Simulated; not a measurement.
# Sc6Sb2Fe, PBE: a self-consistent calculation at fixed positions

Program: an electronic-structure code (development build), plane waves with its own PAW datasets. The cell is strained, with displaced atoms. It was generated, and needn't be a real material.

## Input

Lengths are in Å, energies in eV and positions fractional. Keys for the starting density, mixing and convergence are left out.

```yaml
crystal:
  lattice:
    - [3.898295, 6.476569, -0.006681]
    - [-3.783325, 6.410191, -0.130636]
    - [0.064322, -0.041139, 3.977574]
  atoms:
    - { symbol: Sc, position: [0.216448, 0.791804, 0.070481] }
    - { symbol: Sc, position: [0.746733, 0.014866, 0.011519] }
    - { symbol: Sc, position: [0.000873, 0.248359, 0.00802] }
    - { symbol: Sb, position: [0.306703, 0.383458, 0.999612] }
    - { symbol: Sb, position: [0.709898, 0.650532, 0.985733] }
    - { symbol: Sc, position: [0.593546, 0.406929, 0.485377] }
    - { symbol: Sc, position: [0.39181, 0.987226, 0.426473] }
    - { symbol: Sc, position: [0.005864, 0.570583, 0.441419] }
    - { symbol: Fe, position: [0.983892, 0.00544, 0.530779] }
kpoints:
  mp_grid: { grid: [3, 3, 5], shift: [0.5, 0.5, 0.0] }
magnetization:
  spin_polarized: false
scf:
  occupations: { method: fermi_dirac }
  lower_state_search: "off"
hamiltonian:
  pseudopotentials: { kind: paw }
  xc: pbe
basis:
  ecutwfc: 420
```

## Result

- Free energy: -30267.6688 eV per cell, -3363.0743 eV per atom (its zero depends on the PAW datasets)
- Energy extrapolated to zero smearing: -30267.5033 eV per cell
- Valence electrons: 112
- k-points at the start of the run: 23
- Spin: not polarised

Electrons near each atom are the smooth valence density's integral over a sphere (radii in Å: Sc 1.40, Sb 1.40, Fe 1.40). The spheres may overlap, only waves up to 11 Å⁻¹ are summed, and the values aren't ionic charges.

| Atom | Electrons |
|---|---|
| Sc 1 | 9.72 |
| Sc 2 | 9.60 |
| Sc 3 | 9.70 |
| Sb 4 | 13.39 |
| Sb 5 | 13.39 |
| Sc 6 | 9.45 |
| Sc 7 | 9.45 |
| Sc 8 | 9.68 |
| Fe 9 | 15.68 |

Long-wave Fourier components of the smooth valence density, as its integral over the cell times exp(-iG·r), in electrons:

| h k l | d, Å | Re | Im |
|---|---|---|---|
| 1 0 0 | 6.648 | 12.6 | 1.00 |
| 0 1 0 | 6.543 | 2.38 | -0.25 |
| 1 1 0 | 6.441 | 6.06 | 0.40 |
| 0 0 1 | 3.975 | 9.36 | -7.76 |
| 1 -1 0 | 3.839 | 14.4 | 0.21 |
| 2 1 0 | 3.777 | 14.7 | -1.42 |
| 1 2 0 | 3.719 | 22.0 | -6.22 |
| 0 1 -1 | 3.457 | -13.9 | 0.51 |
| 1 0 1 | 3.438 | -10.8 | 1.64 |
| 1 1 -1 | 3.416 | -11.3 | -0.90 |
| 1 0 -1 | 3.386 | -0.43 | -1.43 |
| 1 1 1 | 3.351 | -12.1 | 4.29 |
| 0 1 1 | 3.341 | -8.09 | 1.06 |
| 2 0 0 | 3.324 | 0.61 | 0.80 |

This state isn't known to be the ground state.
